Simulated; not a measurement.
# In5CoHo, a composed functional: a self-consistent calculation at fixed positions

Program: an electronic-structure code (development build), plane waves with its own PAW datasets. The cell is strained, with displaced atoms. It was generated, and needn't be a real material.

## Input

Lengths are in Å, energies in eV and positions fractional. Keys for the starting density, mixing and convergence are left out.

```yaml
crystal:
  lattice:
    - [4.361017, -0.070289, 0.101164]
    - [-0.070289, 4.560322, -0.036729]
    - [0.164884, -0.059863, 7.181017]
  atoms:
    - { symbol: In, position: [0.028553, 0.524666, 0.313483] }
    - { symbol: In, position: [0.496878, 0.012382, 0.298336] }
    - { symbol: In, position: [0.008616, 0.496508, 0.677235] }
    - { symbol: In, position: [0.47568, 0.962611, 0.704723] }
    - { symbol: Co, position: [0.012904, 0.999273, 0.49821] }
    - { symbol: In, position: [0.53402, 0.550437, 0.986582] }
    - { symbol: Ho, position: [0.946709, 0.994311, 0.003499] }
kpoints:
  mp_grid: { grid: [4, 4, 3], shift: [0.5, 0.0, 0.5] }
magnetization:
  spin_polarized: false
scf:
  occupations: { method: fermi_dirac }
  lower_state_search: standard
hamiltonian:
  pseudopotentials: { kind: paw }
  xc: { exchange: r2scan, correlation: pbe }
basis:
  ecutwfc: 500
```

## Result

- Free energy: -44515.0408 eV per cell, -6359.2915 eV per atom (its zero depends on the PAW datasets)
- Energy extrapolated to zero smearing: -44514.8396 eV per cell
- Valence electrons: 103
- k-points at the start of the run: 24
- Spin: not polarised

Electrons near each atom are the smooth valence density's integral over a sphere (radii in Å: In 1.40, Co 1.39, Ho 1.40). The spheres may overlap, only waves up to 11 Å⁻¹ are summed, and the values aren't ionic charges.

| Atom | Electrons |
|---|---|
| In 1 | 11.64 |
| In 2 | 11.66 |
| In 3 | 11.66 |
| In 4 | 11.66 |
| Co 5 | 16.91 |
| In 6 | 11.66 |
| Ho 7 | 19.11 |

Long-wave Fourier components of the smooth valence density, as its integral over the cell times exp(-iG·r), in electrons:

| h k l | d, Å | Re | Im |
|---|---|---|---|
| 0 0 1 | 7.175 | -1.75 | 0.15 |
| 0 1 0 | 4.558 | 22.2 | 6.67 |
| 1 0 0 | 4.356 | 20.7 | 2.44 |
| 0 1 -1 | 3.874 | -3.38 | 3.81 |
| 0 1 1 | 3.821 | -6.29 | 1.23 |
| 1 0 1 | 3.801 | -10.4 | 8.24 |
| 1 0 -1 | 3.650 | -10.3 | 10.6 |
| 0 0 2 | 3.587 | 11.6 | 0.70 |
| 1 -1 0 | 3.199 | 2.55 | 4.53 |
| 1 1 0 | 3.102 | 2.18 | 0.42 |
| 1 -1 1 | 2.971 | 16.6 | 5.92 |
| 1 -1 -1 | 2.875 | 19.2 | 5.10 |
| 1 1 1 | 2.870 | 21.4 | 2.07 |
| 0 1 -2 | 2.840 | 16.1 | 1.63 |

This state isn't known to be the ground state.
